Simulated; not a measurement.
# Si2Ir2Lu, PBE: a self-consistent calculation at fixed positions

Program: an electronic-structure code (development build), plane waves with its own PAW datasets. The cell is a known structure type with other elements put in, then strained and with its atoms displaced. It was generated, and needn't be a real material.

## Input

Lengths are in Å, energies in eV and positions fractional. Keys for the starting density, mixing and convergence are left out.

```yaml
crystal:
  lattice:
    - [0.067087, 4.037464, 0.106934]
    - [3.853481, 0.067087, -0.074897]
    - [2.05134, 1.922271, -4.988248]
  atoms:
    - { symbol: Si, position: [0.375678, 0.408375, 0.25818] }
    - { symbol: Si, position: [0.631118, 0.627961, 0.780444] }
    - { symbol: Ir, position: [0.757588, 0.242405, 0.498181] }
    - { symbol: Ir, position: [0.248611, 0.777351, 0.498189] }
    - { symbol: Lu, position: [0.00438, 0.003242, 0.00487] }
kpoints:
  mp_grid: { grid: [5, 5, 4], shift: [0.5, 0.0, 0.5] }
magnetization:
  spin_polarized: false
scf:
  occupations: { method: fermi_dirac }
  lower_state_search: "off"
hamiltonian:
  pseudopotentials: { kind: paw }
  xc: pbe
basis:
  ecutwfc: 420
```

## Result

- Free energy: -39879.0214 eV per cell, -7975.8043 eV per atom (its zero depends on the PAW datasets)
- Energy extrapolated to zero smearing: -39878.9941 eV per cell
- Valence electrons: 67
- k-points at the start of the run: 50
- Spin: not polarised

Electrons near each atom are the smooth valence density's integral over a sphere (radii in Å: Si 1.40, Ir 1.40, Lu 1.40). The spheres may overlap, only waves up to 11 Å⁻¹ are summed, and the values aren't ionic charges.

| Atom | Electrons |
|---|---|
| Si 1 | 4.51 |
| Si 2 | 4.11 |
| Ir 3 | 16.47 |
| Ir 4 | 16.47 |
| Lu 5 | 22.92 |

Long-wave Fourier components of the smooth valence density, as its integral over the cell times exp(-iG·r), in electrons:

| h k l | d, Å | Re | Im |
|---|---|---|---|
| 0 0 1 | 4.996 | -6.09 | -1.04 |
| 1 0 0 | 3.810 | 17.5 | -0.49 |
| 1 0 1 | 3.671 | 15.7 | -0.72 |
| 0 1 1 | 3.640 | 14.1 | -0.28 |
| 0 1 0 | 3.546 | 18.8 | -0.25 |
| 1 1 1 | 2.835 | -0.43 | -0.50 |
| 1 -1 0 | 2.736 | -0.12 | -0.72 |
| 1 0 -1 | 2.638 | 16.3 | 0.15 |
| 0 1 2 | 2.569 | 18.1 | -1.64 |
| 1 0 2 | 2.503 | 16.3 | -1.52 |
| 0 0 2 | 2.498 | 30.1 | -0.25 |
| 1 1 0 | 2.475 | 31.0 | -2.00 |
| 0 1 -1 | 2.472 | 13.9 | 0.28 |
| 1 -1 -1 | 2.467 | 30.7 | 0.83 |

This state isn't known to be the ground state.
